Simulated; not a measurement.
# Tb2Ga8, PBE +U: a self-consistent calculation at fixed positions

Program: an electronic-structure code (development build), plane waves with its own PAW datasets. The cell is a known structure type with other elements put in, at an estimated volume. It was generated, and needn't be a real material.

## Input

Lengths are in Å, energies in eV and positions fractional. Keys for the starting density, mixing and convergence are left out.

```yaml
crystal:
  lattice:
    - [4.32642996, 4.32642996, 0.0]
    - [-4.32642996, 4.32642996, 0.0]
    - [2.16321498, 2.16321498, -5.23751425]
  atoms:
    - { symbol: Tb, position: [0.0, 0.0, 0.0], spin: 6.0 }
    - { symbol: Tb, position: [0.5, 0.5, 0.0], spin: -6.0 }
    - { symbol: Ga, position: [0.38, 0.0, 0.24] }
    - { symbol: Ga, position: [0.88, 0.5, 0.24] }
    - { symbol: Ga, position: [0.12, 0.5, 0.76] }
    - { symbol: Ga, position: [0.62, 0.0, 0.76] }
    - { symbol: Ga, position: [0.0, 0.75, 0.5] }
    - { symbol: Ga, position: [0.5, 0.25, 0.5] }
    - { symbol: Ga, position: [0.0, 0.25, 0.5] }
    - { symbol: Ga, position: [0.5, 0.75, 0.5] }
kpoints:
  mp_grid: { grid: [4, 3, 4], shift: [0.0, 0.0, 0.0] }
magnetization:
  spin_polarized: true
scf:
  occupations: { method: tetrahedron }
hamiltonian:
  pseudopotentials: { kind: paw }
  xc: pbe
  hubbard:
    projectors: all-electron-ortho-atomic
    sites: [{ species: Tb, l: f, u_eff: 3.1 }]
basis:
  ecutwfc: 420
```

## Result

- Free energy: -50154.3571 eV per cell, -5015.4357 eV per atom (its zero depends on the PAW datasets)
- Valence electrons: 142
- k-points at the start of the run: 14
- Spin: collinear
- Total spin moment of the cell: about 0.0 μB

Electrons near each atom are the smooth valence density's integral over a sphere (radii in Å: Tb 1.40, Ga 1.40). The spheres may overlap, only waves up to 11 Å⁻¹ are summed, and the values aren't ionic charges. The spin moments are the program's own, from other spheres that don't overlap.

| Atom | Electrons | Spin moment, μB |
|---|---|---|
| Tb 1 | 16.67 | 5.81 |
| Tb 2 | 16.67 | -5.81 |
| Ga 3 | 12.26 | 0.00 |
| Ga 4 | 12.26 | 0.00 |
| Ga 5 | 12.26 | 0.00 |
| Ga 6 | 12.26 | 0.00 |
| Ga 7 | 12.18 | 0.00 |
| Ga 8 | 12.18 | 0.00 |
| Ga 9 | 12.18 | 0.00 |
| Ga 10 | 12.18 | 0.00 |

Long-wave Fourier components of the smooth valence density, as its integral over the cell times exp(-iG·r), in electrons:

| h k l | d, Å | Re | Im |
|---|---|---|---|
| 0 0 1 | 5.237 | -11.3 | 0.00 |
| 1 -1 0 | 3.999 | -2.72 | 0.00 |
| 1 -1 1 | 3.999 | -2.72 | 0.00 |
| 1 1 0 | 3.999 | -2.72 | 0.00 |
| 1 1 1 | 3.999 | -2.72 | 0.00 |
| 0 2 0 | 3.059 | 23.2 | 0.00 |
| 2 0 1 | 3.059 | 23.2 | 0.00 |
| 1 1 2 | 2.717 | 43.1 | 0.00 |
| 1 1 -1 | 2.717 | 43.1 | 0.00 |
| 1 -1 2 | 2.717 | 43.1 | 0.00 |
| 1 -1 -1 | 2.717 | 43.1 | 0.00 |
| 0 2 1 | 2.642 | 56.5 | 0.00 |
| 0 2 -1 | 2.642 | 56.5 | 0.00 |
| 2 0 0 | 2.642 | 56.5 | 0.00 |

A later search on this cell and these settings reached a lower state, so the state above isn't the ground state. An open f shell has many self-consistent states, and a run often ends in a higher one.
